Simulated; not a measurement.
# PbCsCl3, r2SCAN: a self-consistent calculation at fixed positions

Program: an electronic-structure code (development build), plane waves with its own PAW datasets. The cell is a known structure type with other elements put in, at an estimated volume. It was generated, and needn't be a real material.

## Input

Lengths are in Å, energies in eV and positions fractional. Keys for the starting density, mixing and convergence are left out.

```yaml
crystal:
  lattice:
    - [5.431904, 0.0, 0.0]
    - [0.0, 5.431904, 0.0]
    - [0.0, 0.0, 5.431904]
  atoms:
    - { symbol: Pb, position: [0.5, 0.5, 0.5] }
    - { symbol: Cs, position: [0.0, 0.0, 0.0] }
    - { symbol: Cl, position: [0.0, 0.5, 0.5] }
    - { symbol: Cl, position: [0.5, 0.0, 0.5] }
    - { symbol: Cl, position: [0.5, 0.5, 0.0] }
kpoints:
  mp_grid: { grid: [4, 4, 4], shift: [0.0, 0.0, 0.0] }
magnetization:
  spin_polarized: false
scf:
  occupations: { method: fermi_dirac, width: 0.081 }
  lower_state_search: "off"
hamiltonian:
  pseudopotentials: { kind: paw }
  xc: r2scan
basis:
  ecutwfc: 500
```

## Result

- Free energy: -20865.8683 eV per cell, -4173.1737 eV per atom (its zero depends on the PAW datasets)
- Energy extrapolated to zero smearing: -20865.8683 eV per cell
- Valence electrons: 44
- k-points at the start of the run: 10
- Spin: not polarised

Electrons near each atom are the smooth valence density's integral over a sphere (radii in Å: Pb 1.40, Cs 1.40, Cl 1.28). The spheres may overlap, only waves up to 11 Å⁻¹ are summed, and the values aren't ionic charges.

| Atom | Electrons |
|---|---|
| Pb 1 | 11.94 |
| Cs 2 | 6.67 |
| Cl 3 | 6.26 |
| Cl 4 | 6.26 |
| Cl 5 | 6.26 |

Long-wave Fourier components of the smooth valence density, as its integral over the cell times exp(-iG·r), in electrons:

| h k l | d, Å | Re | Im |
|---|---|---|---|
| 0 0 1 | 5.432 | -10.7 | 0.00 |
| 0 1 0 | 5.432 | -10.7 | 0.00 |
| 1 0 0 | 5.432 | -10.7 | 0.00 |
| 0 1 1 | 3.841 | 8.89 | 0.00 |
| 0 1 -1 | 3.841 | 8.89 | 0.00 |
| 1 0 1 | 3.841 | 8.89 | 0.00 |
| 1 0 -1 | 3.841 | 8.89 | 0.00 |
| 1 1 0 | 3.841 | 8.89 | 0.00 |
| 1 -1 0 | 3.841 | 8.89 | 0.00 |
| 1 1 1 | 3.136 | 6.74 | 0.00 |
| 1 1 -1 | 3.136 | 6.74 | 0.00 |
| 1 -1 1 | 3.136 | 6.74 | 0.00 |
| 1 -1 -1 | 3.136 | 6.74 | 0.00 |
| 0 0 2 | 2.716 | 18.2 | 0.00 |

This state isn't known to be the ground state.
